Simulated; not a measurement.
# N6B2Pt2, PBEsol: a self-consistent calculation at fixed positions

Program: an electronic-structure code (development build), plane waves with its own PAW datasets. The cell is a known structure type with other elements put in, at an estimated volume. It was generated, and needn't be a real material.

## Input

Lengths are in Å, energies in eV and positions fractional. Keys for the starting density, mixing and convergence are left out.

```yaml
crystal:
  lattice:
    - [-2.056206, 0.0, 4.644476]
    - [4.454484, 0.0, 0.0]
    - [1.199139, 4.373792, 2.322238]
  atoms:
    - { symbol: "N", position: [0.07831, 0.09689, 0.86722] }
    - { symbol: "N", position: [0.94553, 0.46411, 0.13278] }
    - { symbol: B, position: [0.7241, 0.8051, 0.0478] }
    - { symbol: B, position: [0.7719, 0.3529, 0.9522] }
    - { symbol: "N", position: [0.51661, 0.96001, 0.10538] }
    - { symbol: "N", position: [0.62199, 0.56539, 0.89462] }
    - { symbol: "N", position: [0.69343, 0.57983, 0.33474] }
    - { symbol: "N", position: [0.02817, 0.41457, 0.66526] }
    - { symbol: Pt, position: [0.11348, 0.0855, 0.35108] }
    - { symbol: Pt, position: [0.46456, 0.93658, 0.64892] }
kpoints:
  mp_grid: { grid: [5, 5, 4], shift: [0.5, 0.0, 0.0] }
magnetization:
  spin_polarized: false
scf:
  occupations: { method: fermi_dirac }
  lower_state_search: "off"
hamiltonian:
  pseudopotentials: { kind: paw }
  xc: pbesol
total_charge: 2
basis:
  ecutwfc: 420
```

## Result

- Free energy: -27358.1494 eV per cell, -2735.8149 eV per atom (its zero depends on the PAW datasets)
- Energy extrapolated to zero smearing: -27358.0571 eV per cell
- Valence electrons: 70
- k-points at the start of the run: 51
- Spin: not polarised

Electrons near each atom are the smooth valence density's integral over a sphere (radii in Å: N 1.02, B 1.15, Pt 1.40). The spheres may overlap, only waves up to 11 Å⁻¹ are summed, and the values aren't ionic charges.

| Atom | Electrons |
|---|---|
| N 1 | 4.65 |
| N 2 | 4.66 |
| B 3 | 4.92 |
| B 4 | 4.92 |
| N 5 | 4.92 |
| N 6 | 4.92 |
| N 7 | 4.63 |
| N 8 | 4.63 |
| Pt 9 | 16.32 |
| Pt 10 | 16.32 |

Long-wave Fourier components of the smooth valence density, as its integral over the cell times exp(-iG·r), in electrons:

| h k l | d, Å | Re | Im |
|---|---|---|---|
| 0 0 1 | 4.374 | -4.81 | 0.00 |
| 1 0 0 | 4.102 | -0.22 | -2.41 |
| 1 0 1 | 4.102 | -0.22 | -2.41 |
| 0 1 0 | 3.692 | 14.9 | -1.86 |
| 0 1 1 | 3.692 | -14.9 | 1.86 |
| 1 -1 1 | 2.935 | -5.12 | -12.9 |
| 1 -1 -1 | 2.935 | 5.12 | 12.9 |
| 1 0 2 | 2.470 | -0.22 | 15.5 |
| 1 0 -1 | 2.470 | -0.22 | 15.5 |
| 2 -1 0 | 2.403 | 13.9 | -2.63 |
| 2 -1 1 | 2.403 | -13.9 | 2.63 |
| 0 1 2 | 2.371 | 3.89 | -0.19 |
| 0 1 -1 | 2.371 | -3.90 | 0.19 |
| 2 0 1 | 2.322 | -8.72 | 7.66 |

This state isn't known to be the ground state.
